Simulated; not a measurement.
# Rb4O4Co2, r2SCAN +U: a self-consistent calculation at fixed positions

Program: an electronic-structure code (development build), plane waves with its own PAW datasets. The cell is a known structure type with other elements put in, at an estimated volume. It was generated, and needn't be a real material.

## Input

Lengths are in Å, energies in eV and positions fractional. Keys for the starting density, mixing and convergence are left out.

```yaml
crystal:
  lattice:
    - [2.05736254, 6.17208663, -6.49209928]
    - [4.11472409, 0.0, 0.0]
    - [-2.05736254, 2.05736155, 6.49209928]
  atoms:
    - { symbol: Rb, position: [0.32745, 0.3451, 0.01765], spin: 0.0 }
    - { symbol: Rb, position: [0.82745, 0.3451, 0.51765], spin: 0.0 }
    - { symbol: Rb, position: [0.17255, 0.6549, 0.48235], spin: 0.0 }
    - { symbol: Rb, position: [0.67255, 0.6549, 0.98235], spin: 0.0 }
    - { symbol: O, position: [0.43635, 0.1273, 0.69095], spin: 0.0 }
    - { symbol: O, position: [0.93635, 0.1273, 0.19095], spin: 0.0 }
    - { symbol: O, position: [0.06365, 0.8727, 0.80905], spin: 0.0 }
    - { symbol: O, position: [0.56365, 0.8727, 0.30905], spin: 0.0 }
    - { symbol: Co, position: [0.0, 0.0, 0.0], spin: 3.0 }
    - { symbol: Co, position: [0.5, 0.0, 0.5], spin: 3.0 }
kpoints:
  mp_grid: { grid: [3, 5, 3], shift: [0.5, 0.0, 0.0] }
magnetization:
  spin_polarized: true
scf:
  occupations: { method: fermi_dirac }
  lower_state_search: full
hamiltonian:
  pseudopotentials: { kind: paw }
  xc: r2scan
  hubbard:
    projectors: all-electron-ortho-atomic
    sites: [{ species: Co, l: d, u_eff: 6.66 }]
basis:
  ecutwfc: 500
```

## Result

- Free energy: -25646.9712 eV per cell, -2564.6971 eV per atom (its zero depends on the PAW datasets)
- Energy extrapolated to zero smearing: -25646.9712 eV per cell
- Valence electrons: 94
- k-points at the start of the run: 23 (the crystal's symmetry wasn't imposed)
- Spin: collinear
- Total spin moment of the cell: about 0.0 μB

Electrons near each atom are the smooth valence density's integral over a sphere (radii in Å: Rb 1.40, O 0.95, Co 1.39). The spheres may overlap, only waves up to 11 Å⁻¹ are summed, and the values aren't ionic charges. The spin moments are the program's own, from other spheres that don't overlap.

| Atom | Electrons | Spin moment, μB |
|---|---|---|
| Rb 1 | 7.48 | 0.00 |
| Rb 2 | 7.48 | 0.00 |
| Rb 3 | 7.48 | 0.00 |
| Rb 4 | 7.48 | 0.00 |
| O 5 | 5.76 | 0.14 |
| O 6 | 5.76 | -0.14 |
| O 7 | 5.76 | -0.14 |
| O 8 | 5.76 | 0.14 |
| Co 9 | 17.83 | -2.31 |
| Co 10 | 17.84 | 2.31 |

Long-wave Fourier components of the smooth valence density, as its integral over the cell times exp(-iG·r), in electrons:

| h k l | d, Å | Re | Im |
|---|---|---|---|
| 1 0 -1 | 6.492 | 19.8 | 0.00 |
| 1 1 -1 | 3.922 | 30.0 | 0.00 |
| 2 0 0 | 3.922 | 30.0 | 0.00 |
| 0 1 0 | 3.922 | 30.0 | 0.00 |
| 1 0 1 | 3.922 | 30.0 | 0.00 |
| 2 0 -2 | 3.246 | -7.35 | 0.00 |
| 2 1 -2 | 2.982 | 27.4 | 0.00 |
| 3 0 -1 | 2.982 | 27.4 | 0.00 |
| 0 0 2 | 2.982 | 27.4 | 0.00 |
| 1 -1 -1 | 2.982 | 27.4 | 0.00 |
| 1 -1 1 | 2.909 | 58.4 | 0.00 |
| 2 1 0 | 2.909 | 58.4 | 0.00 |
| 3 1 -1 | 2.655 | 17.4 | 0.00 |
| 0 1 -2 | 2.655 | 17.4 | 0.00 |

This state isn't known to be the ground state.
